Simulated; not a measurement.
# La4Hg2Zn10, r2SCAN: a self-consistent calculation at fixed positions

Program: an electronic-structure code (development build), plane waves with its own PAW datasets. The cell is a known structure type with other elements put in, then strained and with its atoms displaced. It was generated, and needn't be a real material.

## Input

Lengths are in Å, energies in eV and positions fractional. Keys for the starting density, mixing and convergence are left out.

```yaml
crystal:
  lattice:
    - [4.330849, -0.056774, -0.000153]
    - [2.270356, -8.192961, 0.181775]
    - [0.000309, 0.198127, -8.883893]
  atoms:
    - { symbol: La, position: [0.778569, 0.405087, 0.766204] }
    - { symbol: La, position: [0.222296, 0.57146, 0.272849] }
    - { symbol: La, position: [0.0039, 0.008155, 0.99966] }
    - { symbol: La, position: [0.020442, 0.970967, 0.503024] }
    - { symbol: Hg, position: [0.380657, 0.120547, 0.77463] }
    - { symbol: Hg, position: [0.585171, 0.886685, 0.245772] }
    - { symbol: Zn, position: [0.213541, 0.620605, 0.884439] }
    - { symbol: Zn, position: [0.83003, 0.391369, 0.409509] }
    - { symbol: Zn, position: [0.834473, 0.350823, 0.126914] }
    - { symbol: Zn, position: [0.19878, 0.635643, 0.613943] }
    - { symbol: Zn, position: [0.344201, 0.323647, 0.973101] }
    - { symbol: Zn, position: [0.63325, 0.689733, 0.481968] }
    - { symbol: Zn, position: [0.620329, 0.681825, 0.011621] }
    - { symbol: Zn, position: [0.362346, 0.309368, 0.527054] }
    - { symbol: Zn, position: [0.602886, 0.806354, 0.744057] }
    - { symbol: Zn, position: [0.386351, 0.20874, 0.248617] }
kpoints:
  mp_grid: { grid: [4, 3, 2], shift: [0.5, 0.0, 0.0] }
magnetization:
  spin_polarized: false
scf:
  occupations: { method: fermi_dirac }
  lower_state_search: "off"
hamiltonian:
  pseudopotentials: { kind: paw }
  xc: r2scan
basis:
  ecutwfc: 500
```

## Result

- Free energy: -85975.4180 eV per cell, -5373.4636 eV per atom (its zero depends on the PAW datasets)
- Energy extrapolated to zero smearing: -85975.2538 eV per cell
- Valence electrons: 204
- k-points at the start of the run: 12
- Spin: not polarised

Electrons near each atom are the smooth valence density's integral over a sphere (radii in Å: La 1.40, Hg 1.40, Zn 1.40). The spheres may overlap, only waves up to 11 Å⁻¹ are summed, and the values aren't ionic charges.

| Atom | Electrons |
|---|---|
| La 1 | 8.35 |
| La 2 | 8.33 |
| La 3 | 8.20 |
| La 4 | 8.19 |
| Hg 5 | 18.95 |
| Hg 6 | 18.84 |
| Zn 7 | 11.59 |
| Zn 8 | 11.56 |
| Zn 9 | 11.51 |
| Zn 10 | 11.54 |
| Zn 11 | 11.70 |
| Zn 12 | 11.66 |
| Zn 13 | 11.48 |
| Zn 14 | 11.46 |
| Zn 15 | 11.37 |
| Zn 16 | 11.39 |

Long-wave Fourier components of the smooth valence density, as its integral over the cell times exp(-iG·r), in electrons:

| h k l | d, Å | Re | Im |
|---|---|---|---|
| 0 0 1 | 8.877 | 0.99 | 2.52 |
| 0 1 0 | 8.156 | -12.6 | -0.76 |
| 0 1 -1 | 6.144 | 7.44 | -5.29 |
| 0 1 1 | 5.877 | -0.70 | -6.08 |
| 0 0 2 | 4.439 | -5.59 | 6.00 |
| 1 1 0 | 4.212 | -32.1 | -4.90 |
| 1 0 0 | 4.158 | -36.0 | -7.54 |
| 0 2 0 | 4.078 | -23.3 | 3.66 |
| 0 1 -2 | 3.974 | -27.4 | 4.71 |
| 0 1 2 | 3.828 | -24.2 | -0.40 |
| 1 1 -1 | 3.821 | 7.94 | -3.34 |
| 1 1 1 | 3.790 | -8.65 | 1.85 |
| 1 0 1 | 3.783 | 18.2 | -3.67 |
| 0 2 -1 | 3.770 | -28.8 | -2.57 |

This state isn't known to be the ground state.
